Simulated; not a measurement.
# Li2Mn4SO7, revPBE: a self-consistent calculation at fixed positions

Program: an electronic-structure code (development build), plane waves with its own PAW datasets. The cell is a crystal's, with a point defect. It was generated, and needn't be a real material.

## Input

Lengths are in Å, energies in eV and positions fractional. Keys for the starting density, mixing and convergence are left out.

```yaml
crystal:
  lattice:
    - [0.138865, 4.196202, 4.420079]
    - [4.243051, 0.076437, 4.482508]
    - [4.257499, 4.273078, 0.061989]
  atoms:
    - { symbol: Li, position: [0.113632, 0.093352, 0.152522] }
    - { symbol: Li, position: [0.829516, 0.903172, 0.878661] }
    - { symbol: Mn, position: [0.456951, 0.475979, 0.53951] }
    - { symbol: Mn, position: [0.957024, 0.531017, 0.505715] }
    - { symbol: Mn, position: [0.488453, 0.477521, 0.015288] }
    - { symbol: Mn, position: [0.485102, 0.992869, 0.521696] }
    - { symbol: S, position: [0.272127, 0.249894, 0.257164] }
    - { symbol: O, position: [0.26911, 0.71545, 0.73857] }
    - { symbol: O, position: [0.253168, 0.289411, 0.673868] }
    - { symbol: O, position: [0.761417, 0.298084, 0.696] }
    - { symbol: O, position: [0.689271, 0.277458, 0.251544] }
    - { symbol: O, position: [0.727949, 0.730678, 0.758487] }
    - { symbol: O, position: [0.235935, 0.689624, 0.291724] }
    - { symbol: O, position: [0.725912, 0.738736, 0.299272] }
kpoints:
  mp_grid: { grid: [4, 4, 4], shift: [0.0, 0.0, 0.0] }
magnetization:
  spin_polarized: false
scf:
  occupations: { method: fermi_dirac, width: 0.0667 }
  lower_state_search: "off"
hamiltonian:
  pseudopotentials: { kind: paw }
  xc: revpbe
total_charge: 2
basis:
  ecutwfc: 420
```

## Result

- Free energy: -20920.5792 eV per cell, -1494.3271 eV per atom (its zero depends on the PAW datasets)
- Energy extrapolated to zero smearing: -20920.4196 eV per cell
- Valence electrons: 112
- k-points at the start of the run: 36
- Spin: not polarised

Electrons near each atom are the smooth valence density's integral over a sphere (radii in Å: Li 1.40, Mn 1.40, S 1.32, O 0.95). The spheres may overlap, only waves up to 11 Å⁻¹ are summed, and the values aren't ionic charges.

| Atom | Electrons |
|---|---|
| Li 1 | 3.08 |
| Li 2 | 3.04 |
| Mn 3 | 15.32 |
| Mn 4 | 15.64 |
| Mn 5 | 15.22 |
| Mn 6 | 15.12 |
| S 7 | 5.93 |
| O 8 | 5.54 |
| O 9 | 5.67 |
| O 10 | 5.58 |
| O 11 | 5.57 |
| O 12 | 5.56 |
| O 13 | 5.58 |
| O 14 | 5.56 |

Long-wave Fourier components of the smooth valence density, as its integral over the cell times exp(-iG·r), in electrons:

| h k l | d, Å | Re | Im |
|---|---|---|---|
| 1 1 1 | 5.029 | 27.3 | -1.11 |
| 0 0 1 | 4.935 | -29.5 | 4.22 |
| 0 1 0 | 4.904 | -28.9 | 0.35 |
| 1 0 0 | 4.812 | -26.2 | -0.91 |
| 1 1 0 | 4.419 | -0.23 | 6.62 |
| 1 0 1 | 4.194 | 0.11 | 0.20 |
| 0 1 1 | 4.178 | 1.25 | -3.31 |
| 1 2 1 | 3.080 | -6.36 | 2.62 |
| 0 1 -1 | 3.043 | 4.29 | 0.60 |
| 2 1 1 | 3.041 | -7.56 | 4.90 |
| 1 1 2 | 3.015 | -6.56 | -1.12 |
| 1 0 -1 | 2.993 | 1.58 | 3.25 |
| 1 -1 0 | 2.907 | 3.65 | -3.49 |
| 2 2 1 | 2.668 | -17.4 | -2.89 |

This state isn't known to be the ground state.
